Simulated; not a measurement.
# F8V4, r2SCAN: a self-consistent calculation at fixed positions

Program: an electronic-structure code (development build), plane waves with its own PAW datasets. The cell matches entry 1536149 of the Crystallography Open Database, at 0.999 times its volume per atom.

## Input

Lengths are in Å, energies in eV and positions fractional. Keys for the starting density, mixing and convergence are left out.

```yaml
crystal:
  lattice:
    - [4.80147731, 0.0, 3.23397441]
    - [0.0, 4.80147731, 0.0]
    - [4.80147731, 0.0, -3.23397441]
  atoms:
    - { symbol: F, position: [0.1525, 0.305, 0.1525], spin: 0.0 }
    - { symbol: F, position: [0.6525, 0.305, 0.6525], spin: 0.0 }
    - { symbol: F, position: [0.3475, 0.805, 0.8475], spin: 0.0 }
    - { symbol: F, position: [0.8475, 0.805, 0.3475], spin: 0.0 }
    - { symbol: F, position: [0.3475, 0.695, 0.3475], spin: 0.0 }
    - { symbol: F, position: [0.8475, 0.695, 0.8475], spin: 0.0 }
    - { symbol: F, position: [0.1525, 0.195, 0.6525], spin: 0.0 }
    - { symbol: F, position: [0.6525, 0.195, 0.1525], spin: 0.0 }
    - { symbol: V, position: [0.0, 0.0, 0.0], spin: 2.0 }
    - { symbol: V, position: [0.5, 0.0, 0.5], spin: -2.0 }
    - { symbol: V, position: [0.0, 0.5, 0.5], spin: 2.0 }
    - { symbol: V, position: [0.5, 0.5, 0.0], spin: -2.0 }
kpoints:
  mp_grid: { grid: [4, 4, 4], shift: [0.0, 0.0, 0.0] }
magnetization:
  spin_polarized: true
scf:
  occupations: { method: fermi_dirac, width: 0.0748 }
hamiltonian:
  pseudopotentials: { kind: paw }
  xc: r2scan
basis:
  ecutwfc: 500
```

## Result

- Free energy: -18159.6143 eV per cell, -1513.3012 eV per atom (its zero depends on the PAW datasets)
- Energy extrapolated to zero smearing: -18159.6143 eV per cell
- Valence electrons: 108
- k-points at the start of the run: 30
- Spin: collinear
- Total spin moment of the cell: about 0.0 μB

Electrons near each atom are the smooth valence density's integral over a sphere (radii in Å: F 0.96, V 1.40). The spheres may overlap, only waves up to 11 Å⁻¹ are summed, and the values aren't ionic charges. The spin moments are the program's own, from other spheres that don't overlap.

| Atom | Electrons | Spin moment, μB |
|---|---|---|
| F 1 | 6.78 | 0.01 |
| F 2 | 6.78 | -0.01 |
| F 3 | 6.78 | -0.01 |
| F 4 | 6.78 | 0.01 |
| F 5 | 6.78 | -0.01 |
| F 6 | 6.78 | 0.01 |
| F 7 | 6.78 | 0.01 |
| F 8 | 6.78 | -0.01 |
| V 9 | 12.23 | 2.26 |
| V 10 | 12.23 | -2.26 |
| V 11 | 12.23 | 2.26 |
| V 12 | 12.23 | -2.26 |

Long-wave Fourier components of the smooth valence density, as its integral over the cell times exp(-iG·r), in electrons:

| h k l | d, Å | Re | Im |
|---|---|---|---|
| 1 1 1 | 3.395 | 41.3 | 0.00 |
| 1 -1 1 | 3.395 | 41.3 | 0.00 |
| 0 0 2 | 2.682 | 17.1 | 0.00 |
| 1 1 -1 | 2.682 | 17.1 | 0.00 |
| 1 -1 -1 | 2.682 | 17.1 | 0.00 |
| 2 0 0 | 2.682 | 17.1 | 0.00 |
| 0 2 0 | 2.401 | -0.91 | 0.00 |
| 2 0 2 | 2.401 | -0.91 | 0.00 |
| 0 1 2 | 2.342 | -33.0 | 0.00 |
| 0 1 -2 | 2.342 | 33.0 | 0.00 |
| 2 1 0 | 2.342 | -33.0 | 0.00 |
| 2 -1 0 | 2.342 | 33.0 | 0.00 |
| 1 2 1 | 2.147 | 20.7 | 0.00 |
| 1 -2 1 | 2.147 | -20.7 | 0.00 |

This state isn't known to be the ground state.
